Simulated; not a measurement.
# Rb2Sc2S4, a composed functional: a self-consistent calculation at fixed positions

Program: an electronic-structure code (development build), plane waves with its own PAW datasets. The cell is a slab in vacuum. It was generated, and needn't be a real material.

## Input

Lengths are in Å, energies in eV and positions fractional. Keys for the starting density, mixing and convergence are left out.

```yaml
crystal:
  lattice:
    - [7.957402, 0.0, 0.0]
    - [-1.801988, 6.308299, 0.0]
    - [0.0, 0.0, 19.11542555]
  atoms:
    - { symbol: Rb, position: [0.99176, 0.245442, 0.45275506] }
    - { symbol: Rb, position: [0.98609, 0.73648, 0.55329571] }
    - { symbol: Sc, position: [0.49522, 0.742028, 0.4450153] }
    - { symbol: Sc, position: [0.49907, 0.24632, 0.54761858] }
    - { symbol: S, position: [0.69256, 0.469048, 0.44466706] }
    - { symbol: S, position: [0.670264, 0.9956, 0.54991918] }
    - { symbol: S, position: [0.314153, 0.051594, 0.45070114] }
    - { symbol: S, position: [0.304557, 0.509596, 0.55533294] }
kpoints:
  mp_grid: { grid: [3, 3, 1], shift: [0.5, 0.5, 0.0] }
magnetization:
  spin_polarized: false
scf:
  occupations: { method: fermi_dirac }
  lower_state_search: "off"
hamiltonian:
  pseudopotentials: { kind: paw }
  xc: { exchange: { b88: 0.86, rpw86: 0.14 }, correlation: lyp }
efield:
  axis: 3
  dipole_correction: true
basis:
  ecutwfc: 420
```

## Result

- Free energy: -14496.5983 eV per cell, -1812.0748 eV per atom (its zero depends on the PAW datasets)
- Energy extrapolated to zero smearing: -14496.5975 eV per cell
- Valence electrons: 64
- k-points at the start of the run: 5
- Spin: not polarised

Electrons near each atom are the smooth valence density's integral over a sphere (radii in Å: Rb 1.40, Sc 1.40, S 1.32). The spheres may overlap, only waves up to 11 Å⁻¹ are summed, and the values aren't ionic charges.

| Atom | Electrons |
|---|---|
| Rb 1 | 7.47 |
| Rb 2 | 7.45 |
| Sc 3 | 9.25 |
| Sc 4 | 9.53 |
| S 5 | 5.26 |
| S 6 | 5.31 |
| S 7 | 5.27 |
| S 8 | 5.24 |

Long-wave Fourier components of the smooth valence density, as its integral over the cell times exp(-iG·r), in electrons:

| h k l | d, Å | Re | Im |
|---|---|---|---|
| 0 0 1 | 19.115 | -59.5 | -0.12 |
| 0 0 2 | 9.558 | 47.3 | 0.20 |
| 1 0 0 | 7.651 | -12.7 | 0.42 |
| 1 0 1 | 7.103 | 12.2 | 0.12 |
| 1 0 -1 | 7.103 | 11.5 | -0.89 |
| 0 0 3 | 6.372 | -30.7 | -0.20 |
| 0 1 0 | 6.308 | -0.83 | -2.32 |
| 0 1 1 | 5.990 | 0.83 | 2.38 |
| 0 1 -1 | 5.990 | 0.45 | 2.33 |
| 1 0 2 | 5.973 | -9.98 | -0.51 |
| 1 0 -2 | 5.973 | -8.95 | 1.09 |
| 1 -1 0 | 5.695 | -0.55 | -0.75 |
| 1 -1 1 | 5.458 | 3.66 | 0.28 |
| 1 -1 -1 | 5.458 | -2.57 | 1.20 |

This state isn't known to be the ground state.
